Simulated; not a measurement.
# LuBi2O4BrCl, a composed functional: a self-consistent calculation at fixed positions

Program: an electronic-structure code (development build), plane waves with its own PAW datasets. The cell is a crystal's, with a point defect. It was generated, and needn't be a real material.

## Input

Lengths are in Å, energies in eV and positions fractional. Keys for the starting density, mixing and convergence are left out.

```yaml
crystal:
  lattice:
    - [3.963161, 0.010906, -0.000577]
    - [0.010906, 3.955692, -0.042282]
    - [-0.00137, -0.1004, 9.368935]
  atoms:
    - { symbol: Lu, position: [0.999172, 0.999308, 0.994321] }
    - { symbol: Bi, position: [0.503069, 0.499183, 0.728796] }
    - { symbol: Bi, position: [0.498143, 0.485097, 0.269203] }
    - { symbol: O, position: [0.499085, 0.000609, 0.857078] }
    - { symbol: O, position: [0.999563, 0.497438, 0.85814] }
    - { symbol: O, position: [0.509905, 0.996798, 0.145092] }
    - { symbol: O, position: [0.003345, 0.490198, 0.142505] }
    - { symbol: Br, position: [0.001872, 0.998426, 0.495819] }
    - { symbol: Cl, position: [0.490434, 0.765355, 0.500443] }
kpoints:
  mp_grid: { grid: [5, 5, 2], shift: [0.0, 0.0, 0.0] }
magnetization:
  spin_polarized: false
scf:
  occupations: { method: fermi_dirac }
  lower_state_search: "off"
hamiltonian:
  pseudopotentials: { kind: paw }
  xc: { exchange: r2scan, correlation: pbesol }
basis:
  ecutwfc: 500
```

## Result

- Free energy: -45771.8756 eV per cell, -5085.7640 eV per atom (its zero depends on the PAW datasets)
- Energy extrapolated to zero smearing: -45771.8358 eV per cell
- Valence electrons: 93
- k-points at the start of the run: 26
- Spin: not polarised

Electrons near each atom are the smooth valence density's integral over a sphere (radii in Å: Lu 1.40, Bi 1.40, O 0.95, Br 1.40, Cl 1.28). The spheres may overlap, only waves up to 11 Å⁻¹ are summed, and the values aren't ionic charges.

| Atom | Electrons |
|---|---|
| Lu 1 | 22.78 |
| Bi 2 | 12.73 |
| Bi 3 | 12.75 |
| O 4 | 5.71 |
| O 5 | 5.70 |
| O 6 | 5.70 |
| O 7 | 5.69 |
| Br 8 | 6.50 |
| Cl 9 | 6.85 |

Long-wave Fourier components of the smooth valence density, as its integral over the cell times exp(-iG·r), in electrons:

| h k l | d, Å | Re | Im |
|---|---|---|---|
| 0 0 1 | 9.367 | 22.1 | 0.59 |
| 0 0 2 | 4.684 | 4.53 | 1.47 |
| 1 0 0 | 3.963 | -0.67 | 0.06 |
| 0 1 0 | 3.955 | 4.48 | 3.39 |
| 0 1 -1 | 3.672 | 18.1 | -4.85 |
| 1 0 -1 | 3.650 | 22.2 | -0.09 |
| 1 0 1 | 3.650 | 22.0 | 1.09 |
| 0 1 1 | 3.616 | 16.2 | -3.75 |
| 0 0 3 | 3.122 | 0.01 | 2.03 |
| 0 1 -2 | 3.054 | 35.6 | 2.94 |
| 1 0 -2 | 3.026 | 31.9 | -1.83 |
| 1 0 2 | 3.025 | 32.3 | 1.31 |
| 0 1 2 | 2.990 | 35.2 | 5.98 |
| 1 1 0 | 2.807 | 16.1 | -2.44 |

This state isn't known to be the ground state.
